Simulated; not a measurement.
# Ti2Cl4, PBE: a self-consistent calculation at fixed positions

Program: an electronic-structure code (development build), plane waves with its own PAW datasets. The cell is a known structure type with other elements put in, at an estimated volume. It was generated, and needn't be a real material.

## Input

Lengths are in Å, energies in eV and positions fractional. Keys for the starting density, mixing and convergence are left out.

```yaml
crystal:
  lattice:
    - [5.92846767, 0.0, 0.0]
    - [0.0, 5.92846767, 0.0]
    - [0.0, 0.0, 3.89708817]
  atoms:
    - { symbol: Ti, position: [0.0, 0.0, 0.0], spin: 1.0 }
    - { symbol: Ti, position: [0.5, 0.5, 0.5], spin: -1.0 }
    - { symbol: Cl, position: [0.304, 0.304, 0.0] }
    - { symbol: Cl, position: [0.696, 0.696, 0.0] }
    - { symbol: Cl, position: [0.804, 0.196, 0.5] }
    - { symbol: Cl, position: [0.196, 0.804, 0.5] }
kpoints:
  mp_grid: { grid: [3, 3, 5], shift: [0.5, 0.5, 0.5] }
magnetization:
  spin_polarized: true
scf:
  occupations: { method: fermi_dirac, width: 0.0501 }
hamiltonian:
  pseudopotentials: { kind: paw }
  xc: pbe
basis:
  ecutwfc: 420
```

## Result

- Free energy: -9325.4193 eV per cell, -1554.2365 eV per atom (its zero depends on the PAW datasets)
- Energy extrapolated to zero smearing: -9325.3976 eV per cell
- Valence electrons: 52
- k-points at the start of the run: 23 (the crystal's symmetry wasn't imposed)
- Spin: collinear
- Total spin moment of the cell: about -4.0 μB

Electrons near each atom are the smooth valence density's integral over a sphere (radii in Å: Ti 1.40, Cl 1.28). The spheres may overlap, only waves up to 11 Å⁻¹ are summed, and the values aren't ionic charges. The spin moments are the program's own, from other spheres that don't overlap.

| Atom | Electrons | Spin moment, μB |
|---|---|---|
| Ti 1 | 10.74 | -1.52 |
| Ti 2 | 10.74 | -1.52 |
| Cl 3 | 6.27 | 0.00 |
| Cl 4 | 6.27 | 0.00 |
| Cl 5 | 6.27 | 0.00 |
| Cl 6 | 6.27 | 0.00 |

Long-wave Fourier components of the smooth valence density, as its integral over the cell times exp(-iG·r), in electrons:

| h k l | d, Å | Re | Im |
|---|---|---|---|
| 1 1 0 | 4.192 | 20.0 | 0.00 |
| 1 -1 0 | 4.192 | 20.0 | 0.00 |
| 0 1 1 | 3.256 | 10.3 | 0.00 |
| 0 1 -1 | 3.256 | 10.3 | 0.00 |
| 1 0 1 | 3.256 | 10.3 | 0.00 |
| 1 0 -1 | 3.256 | 10.3 | 0.00 |
| 0 2 0 | 2.964 | 3.90 | 0.00 |
| 2 0 0 | 2.964 | 3.90 | 0.00 |
| 1 1 1 | 2.854 | -11.6 | 0.00 |
| 1 1 -1 | 2.854 | -11.6 | 0.00 |
| 1 -1 1 | 2.854 | 11.6 | 0.00 |
| 1 -1 -1 | 2.854 | 11.6 | 0.00 |
| 1 2 0 | 2.651 | 6.83 | 0.00 |
| 1 -2 0 | 2.651 | -6.83 | 0.00 |

This state isn't known to be the ground state.
